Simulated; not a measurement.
# Si4V4, HSE06: a self-consistent calculation at fixed positions

Program: an electronic-structure code (development build), plane waves with its own PAW datasets. The cell is a known structure type with other elements put in, then strained and with its atoms displaced. It was generated, and needn't be a real material.

## Input

Lengths are in Å, energies in eV and positions fractional. Keys for the starting density, mixing and convergence are left out.

```yaml
crystal:
  lattice:
    - [4.674837, 0.004127, 0.035063]
    - [0.004127, 4.752199, 0.038334]
    - [0.035063, 0.038334, 4.585423]
  atoms:
    - { symbol: Si, position: [0.803598, 0.874983, 0.83771] }
    - { symbol: Si, position: [0.656546, 0.145048, 0.34134] }
    - { symbol: Si, position: [0.347466, 0.692998, 0.176609] }
    - { symbol: Si, position: [0.153171, 0.367174, 0.677104] }
    - { symbol: V, position: [0.181321, 0.140676, 0.131953] }
    - { symbol: V, position: [0.343775, 0.814531, 0.629739] }
    - { symbol: V, position: [0.608559, 0.370191, 0.856117] }
    - { symbol: V, position: [0.85994, 0.673733, 0.347754] }
kpoints:
  mp_grid: { grid: [2, 2, 3], shift: [0, 0, 0] }
magnetization:
  spin_polarized: false
scf:
  occupations: { method: fermi_dirac, width: 0.06 }
hamiltonian:
  pseudopotentials: { kind: paw }
  xc: hse06
basis:
  ecutwfc: 420
```

## Result

The hybrid ran on the mesh above. Its free energy and density were then corrected to a 4×4×4 mesh, by adding the change that a PBE run showed between the two meshes.

- Free energy: -14190.8688 eV per cell, -1773.8586 eV per atom (its zero depends on the PAW datasets)
- Valence electrons: 68
- k-points at the start of the run: 8
- Spin: not polarised

Electrons near each atom are the smooth valence density's integral over a sphere (radii in Å: Si 1.40, V 1.40). The spheres may overlap, only waves up to 11 Å⁻¹ are summed, and the values aren't ionic charges.

| Atom | Electrons |
|---|---|
| Si 1 | 3.81 |
| Si 2 | 3.83 |
| Si 3 | 4.17 |
| Si 4 | 3.90 |
| V 5 | 12.69 |
| V 6 | 12.88 |
| V 7 | 12.72 |
| V 8 | 12.64 |

Long-wave Fourier components of the smooth valence density, as its integral over the cell times exp(-iG·r), in electrons:

| h k l | d, Å | Re | Im |
|---|---|---|---|
| 0 1 0 | 4.752 | -0.56 | 3.56 |
| 1 0 0 | 4.674 | -3.55 | -3.31 |
| 0 0 1 | 4.585 | 0.30 | -0.40 |
| 1 1 0 | 3.335 | 0.94 | -10.1 |
| 1 -1 0 | 3.330 | 3.42 | -14.6 |
| 0 1 1 | 3.327 | 1.16 | -20.4 |
| 1 0 1 | 3.298 | -1.24 | -14.8 |
| 0 1 -1 | 3.273 | -0.64 | -13.4 |
| 1 0 -1 | 3.249 | -2.18 | 13.1 |
| 1 1 1 | 2.726 | 4.05 | 15.0 |
| 1 -1 -1 | 2.695 | 11.9 | 8.19 |
| 1 -1 1 | 2.693 | 6.67 | -13.9 |
| 1 1 -1 | 2.669 | 4.27 | -16.3 |
| 0 2 0 | 2.376 | -10.8 | -0.33 |

This state isn't known to be the ground state.
